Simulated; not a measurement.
# ZnO4C4H4, r2SCAN: a self-consistent calculation at fixed positions

Program: an electronic-structure code (development build), plane waves with its own PAW datasets. The cell is strained, with displaced atoms. It was generated, and needn't be a real material.

## Input

Lengths are in Å, energies in eV and positions fractional. Keys for the starting density, mixing and convergence are left out.

```yaml
crystal:
  lattice:
    - [3.782719, 2.985424, -0.004732]
    - [3.782627, -2.985307, -0.002177]
    - [1.985398, 0.002562, -5.912279]
  atoms:
    - { symbol: Zn, position: [0.998738, 0.023932, 0.984238] }
    - { symbol: O, position: [0.799238, 0.200714, 0.759702] }
    - { symbol: O, position: [0.788212, 0.203873, 0.271368] }
    - { symbol: C, position: [0.423286, 0.411856, 0.566663] }
    - { symbol: C, position: [0.608261, 0.612125, 0.396512] }
    - { symbol: H, position: [0.238885, 0.548261, 0.659741] }
    - { symbol: H, position: [0.468471, 0.764616, 0.33615] }
    - { symbol: H, position: [0.277593, 0.306944, 0.527112] }
    - { symbol: H, position: [0.703531, 0.691601, 0.518761] }
    - { symbol: C, position: [0.548823, 0.20405, 0.749041] }
    - { symbol: C, position: [0.809275, 0.419338, 0.240191] }
    - { symbol: O, position: [0.402449, 0.999367, 0.905114] }
    - { symbol: O, position: [0.973684, 0.607742, 0.088275] }
kpoints:
  mp_grid: { grid: [4, 4, 3], shift: [0.5, 0.5, 0.5] }
magnetization:
  spin_polarized: false
scf:
  occupations: { method: fermi_dirac, width: 0.1268 }
  lower_state_search: "off"
hamiltonian:
  pseudopotentials: { kind: paw }
  xc: r2scan
basis:
  ecutwfc: 500
```

## Result

- Free energy: -6665.8058 eV per cell, -512.7543 eV per atom (its zero depends on the PAW datasets)
- Energy extrapolated to zero smearing: -6665.8058 eV per cell
- Valence electrons: 56
- k-points at the start of the run: 24
- Spin: not polarised

Electrons near each atom are the smooth valence density's integral over a sphere (radii in Å: Zn 1.40, O 0.95, C 1.06, H 0.66). The spheres may overlap, only waves up to 11 Å⁻¹ are summed, and the values aren't ionic charges.

| Atom | Electrons |
|---|---|
| Zn 1 | 11.99 |
| O 2 | 6.11 |
| O 3 | 6.41 |
| C 4 | 4.84 |
| C 5 | 4.84 |
| H 6 | 0.86 |
| H 7 | 1.09 |
| H 8 | 0.91 |
| H 9 | 0.80 |
| C 10 | 5.39 |
| C 11 | 6.42 |
| O 12 | 5.86 |
| O 13 | 5.87 |

Long-wave Fourier components of the smooth valence density, as its integral over the cell times exp(-iG·r), in electrons:

| h k l | d, Å | Re | Im |
|---|---|---|---|
| 0 0 1 | 5.910 | 11.2 | 0.83 |
| 0 1 0 | 4.589 | 5.90 | -10.9 |
| 1 0 0 | 4.588 | 5.55 | 11.2 |
| 1 0 1 | 4.048 | 21.6 | -7.97 |
| 0 1 1 | 4.045 | 20.5 | 9.87 |
| 1 1 1 | 3.620 | -4.55 | -0.84 |
| 1 1 0 | 3.585 | 11.7 | -1.89 |
| 0 1 -1 | 3.312 | 8.75 | -6.76 |
| 1 0 -1 | 3.310 | 8.47 | 3.98 |
| 1 -1 0 | 2.985 | -2.91 | -1.49 |
| 0 0 2 | 2.955 | 1.98 | 3.42 |
| 1 0 2 | 2.755 | 4.33 | -16.5 |
| 0 1 2 | 2.753 | 5.91 | 19.4 |
| 1 1 2 | 2.752 | 4.77 | 2.42 |

This state isn't known to be the ground state.
